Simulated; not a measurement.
# NNa3, a composed functional: a self-consistent calculation at fixed positions

Program: an electronic-structure code (development build), plane waves with its own PAW datasets. The cell matches entry 4308277 of the Crystallography Open Database, at 1.010 times its volume per atom.

## Input

Lengths are in Å, energies in eV and positions fractional. Keys for the starting density, mixing and convergence are left out.

```yaml
crystal:
  lattice:
    - [4.741329, 0.0, 0.0]
    - [0.0, 4.741329, 0.0]
    - [0.0, 0.0, 4.741329]
  atoms:
    - { symbol: "N", position: [0.0, 0.0, 0.0] }
    - { symbol: Na, position: [0.5, 0.0, 0.0] }
    - { symbol: Na, position: [0.0, 0.5, 0.0] }
    - { symbol: Na, position: [0.0, 0.0, 0.5] }
kpoints:
  mp_grid: { grid: [4, 4, 4], shift: [0.5, 0.5, 0.5] }
magnetization:
  spin_polarized: false
scf:
  occupations: { method: gaussian, width: 0.0329 }
  lower_state_search: "off"
hamiltonian:
  pseudopotentials: { kind: paw }
  xc: { exchange: rpw86, correlation: pbe }
basis:
  ecutwfc: 420
```

## Result

- Free energy: -4874.0131 eV per cell, -1218.5033 eV per atom (its zero depends on the PAW datasets)
- Energy extrapolated to zero smearing: -4874.0131 eV per cell
- Valence electrons: 32
- k-points at the start of the run: 4
- Spin: not polarised

Electrons near each atom are the smooth valence density's integral over a sphere (radii in Å: N 1.02, Na 1.40). The spheres may overlap, only waves up to 11 Å⁻¹ are summed, and the values aren't ionic charges.

| Atom | Electrons |
|---|---|
| N 1 | 4.55 |
| Na 2 | 8.39 |
| Na 3 | 8.39 |
| Na 4 | 8.39 |

Long-wave Fourier components of the smooth valence density, as its integral over the cell times exp(-iG·r), in electrons:

| h k l | d, Å | Re | Im |
|---|---|---|---|
| 0 0 1 | 4.741 | 12.5 | 0.00 |
| 0 1 0 | 4.741 | 12.5 | 0.00 |
| 1 0 0 | 4.741 | 12.5 | 0.00 |
| 0 1 1 | 3.353 | -3.06 | 0.00 |
| 0 1 -1 | 3.353 | -3.06 | 0.00 |
| 1 0 1 | 3.353 | -3.06 | 0.00 |
| 1 0 -1 | 3.353 | -3.06 | 0.00 |
| 1 1 0 | 3.353 | -3.06 | 0.00 |
| 1 -1 0 | 3.353 | -3.06 | 0.00 |
| 1 1 1 | 2.737 | -16.1 | 0.00 |
| 1 1 -1 | 2.737 | -16.1 | 0.00 |
| 1 -1 1 | 2.737 | -16.1 | 0.00 |
| 1 -1 -1 | 2.737 | -16.1 | 0.00 |
| 0 0 2 | 2.371 | 20.4 | 0.00 |

This state isn't known to be the ground state.
